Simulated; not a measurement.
# LuFe2O3, r2SCAN: a self-consistent calculation at fixed positions

Program: an electronic-structure code (development build), plane waves with its own PAW datasets. The cell is a crystal's, with a point defect. It was generated, and needn't be a real material.

## Input

Lengths are in Å, energies in eV and positions fractional. Keys for the starting density, mixing and convergence are left out.

```yaml
crystal:
  lattice:
    - [3.476831, 0.018808, -0.014835]
    - [-1.722127, 3.046129, -0.007786]
    - [-0.047192, -2.080016, 8.598714]
  atoms:
    - { symbol: Lu, position: [0.038746, 0.017184, 0.994384] }
    - { symbol: Fe, position: [0.203217, 0.460406, 0.651486] }
    - { symbol: Fe, position: [0.76344, 0.529836, 0.342671] }
    - { symbol: O, position: [0.878603, 0.775996, 0.612971] }
    - { symbol: O, position: [0.28187, 0.563129, 0.884544] }
    - { symbol: O, position: [0.706042, 0.398444, 0.124158] }
kpoints:
  mp_grid: { grid: [6, 6, 2], shift: [0.5, 0.0, 0.5] }
magnetization:
  spin_polarized: false
scf:
  occupations: { method: fermi_dirac }
  lower_state_search: "off"
hamiltonian:
  pseudopotentials: { kind: paw }
  xc: r2scan
total_charge: 1
basis:
  ecutwfc: 500
```

## Result

- Free energy: -25429.7043 eV per cell, -4238.2840 eV per atom (its zero depends on the PAW datasets)
- Energy extrapolated to zero smearing: -25429.5444 eV per cell
- Valence electrons: 74
- k-points at the start of the run: 36
- Spin: not polarised

Electrons near each atom are the smooth valence density's integral over a sphere (radii in Å: Lu 1.40, Fe 1.40, O 0.95). The spheres may overlap, only waves up to 11 Å⁻¹ are summed, and the values aren't ionic charges.

| Atom | Electrons |
|---|---|
| Lu 1 | 22.94 |
| Fe 2 | 15.36 |
| Fe 3 | 15.06 |
| O 4 | 5.52 |
| O 5 | 5.72 |
| O 6 | 5.68 |

Long-wave Fourier components of the smooth valence density, as its integral over the cell times exp(-iG·r), in electrons:

| h k l | d, Å | Re | Im |
|---|---|---|---|
| 0 0 1 | 8.588 | 10.5 | 4.05 |
| 0 0 2 | 4.294 | 12.1 | -4.02 |
| 0 1 -1 | 3.038 | 25.2 | -6.54 |
| 1 0 0 | 3.011 | 22.0 | -0.76 |
| 1 -1 0 | 2.989 | 18.7 | -4.67 |
| 0 1 0 | 2.966 | -12.0 | 0.91 |
| 1 0 -1 | 2.963 | -12.0 | -11.4 |
| 1 -1 1 | 2.928 | -10.3 | 1.69 |
| 0 0 3 | 2.863 | 34.8 | 7.03 |
| 0 1 -2 | 2.771 | 27.8 | -1.00 |
| 1 0 1 | 2.733 | 30.9 | -1.69 |
| 1 -1 -1 | 2.728 | 33.0 | -2.26 |
| 1 0 -2 | 2.630 | 22.3 | -1.17 |
| 0 1 1 | 2.617 | 19.9 | -3.71 |

This state isn't known to be the ground state.
